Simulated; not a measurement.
# F6Rb2KCr, a composed functional +U: a self-consistent calculation at fixed positions

Program: an electronic-structure code (development build), plane waves with its own PAW datasets. The cell is a slab in vacuum. It was generated, and needn't be a real material.

## Input

Lengths are in Å, energies in eV and positions fractional. Keys for the starting density, mixing and convergence are left out.

```yaml
crystal:
  lattice:
    - [6.326073, 0.0, 0.0]
    - [-3.236323, 5.530426, 0.0]
    - [0.0, 0.0, 16.419398]
  atoms:
    - { symbol: F, position: [0.348722, 0.058111, 0.111162] }
    - { symbol: F, position: [0.109929, 0.946812, 0.273391] }
    - { symbol: F, position: [0.084638, 0.524955, 0.292382] }
    - { symbol: F, position: [0.377941, 0.644915, 0.11862] }
    - { symbol: F, position: [0.478108, 0.944565, 0.261784] }
    - { symbol: F, position: [0.882479, 0.638763, 0.142675] }
    - { symbol: Rb, position: [0.542276, 0.489283, 0.281339] }
    - { symbol: Rb, position: [0.894813, 0.148039, 0.108922] }
    - { symbol: K, position: [0.501862, 0.427897, 0.05581] }
    - { symbol: Cr, position: [0.239259, 0.784261, 0.198458] }
kpoints:
  mp_grid: { grid: [4, 3, 1], shift: [0.0, 0.5, 0.0] }
magnetization:
  spin_polarized: true
scf:
  occupations: { method: fermi_dirac }
hamiltonian:
  pseudopotentials: { kind: paw }
  xc: { exchange: r2scan, correlation: pbesol }
  hubbard:
    projectors: all-electron-ortho-atomic
    sites: [{ species: Cr, l: d, u_eff: 3.11 }]
basis:
  ecutwfc: 500
```

## Result

- Free energy: -16377.3725 eV per cell, -1637.7372 eV per atom (its zero depends on the PAW datasets)
- Energy extrapolated to zero smearing: -16377.3725 eV per cell
- Valence electrons: 83
- k-points at the start of the run: 7
- Spin: collinear
- Total spin moment of the cell: about 3.0 μB

Electrons near each atom are the smooth valence density's integral over a sphere (radii in Å: F 0.96, Rb 1.40, K 1.40, Cr 1.40). The spheres may overlap, only waves up to 11 Å⁻¹ are summed, and the values aren't ionic charges. The spin moments are the program's own, from other spheres that don't overlap.

| Atom | Electrons | Spin moment, μB |
|---|---|---|
| F 1 | 6.76 | -0.01 |
| F 2 | 6.71 | -0.03 |
| F 3 | 6.69 | -0.02 |
| F 4 | 6.78 | 0.01 |
| F 5 | 6.84 | 0.04 |
| F 6 | 6.73 | 0.00 |
| Rb 7 | 7.44 | 0.00 |
| Rb 8 | 7.44 | 0.00 |
| K 9 | 8.01 | 0.00 |
| Cr 10 | 13.88 | 2.21 |

Eigenvalues of the Hubbard occupation matrices (spin up; spin down):

- Cr 10 3d: 0.22 0.26 0.97 0.97 0.98; 0.06 0.08 0.09 0.15 0.20

Long-wave Fourier components of the smooth valence density, as its integral over the cell times exp(-iG·r), in electrons:

| h k l | d, Å | Re | Im |
|---|---|---|---|
| 0 0 1 | 16.419 | 28.8 | -65.6 |
| 0 0 2 | 8.210 | -29.2 | -31.6 |
| 0 1 0 | 5.530 | -2.80 | 16.2 |
| 1 -1 0 | 5.523 | -10.1 | -10.5 |
| 0 0 3 | 5.473 | -9.84 | 3.12 |
| 1 0 0 | 5.460 | -6.86 | -20.0 |
| 0 1 1 | 5.241 | 15.9 | 1.07 |
| 0 1 -1 | 5.241 | -18.8 | 1.41 |
| 1 -1 1 | 5.234 | -7.88 | 9.99 |
| 1 -1 -1 | 5.234 | 9.97 | -15.5 |
| 1 0 1 | 5.181 | -24.6 | -1.67 |
| 1 0 -1 | 5.181 | 11.8 | -6.32 |
| 0 1 2 | 4.587 | 1.48 | -19.6 |
| 0 1 -2 | 4.587 | -11.0 | -15.7 |

This state isn't known to be the ground state.
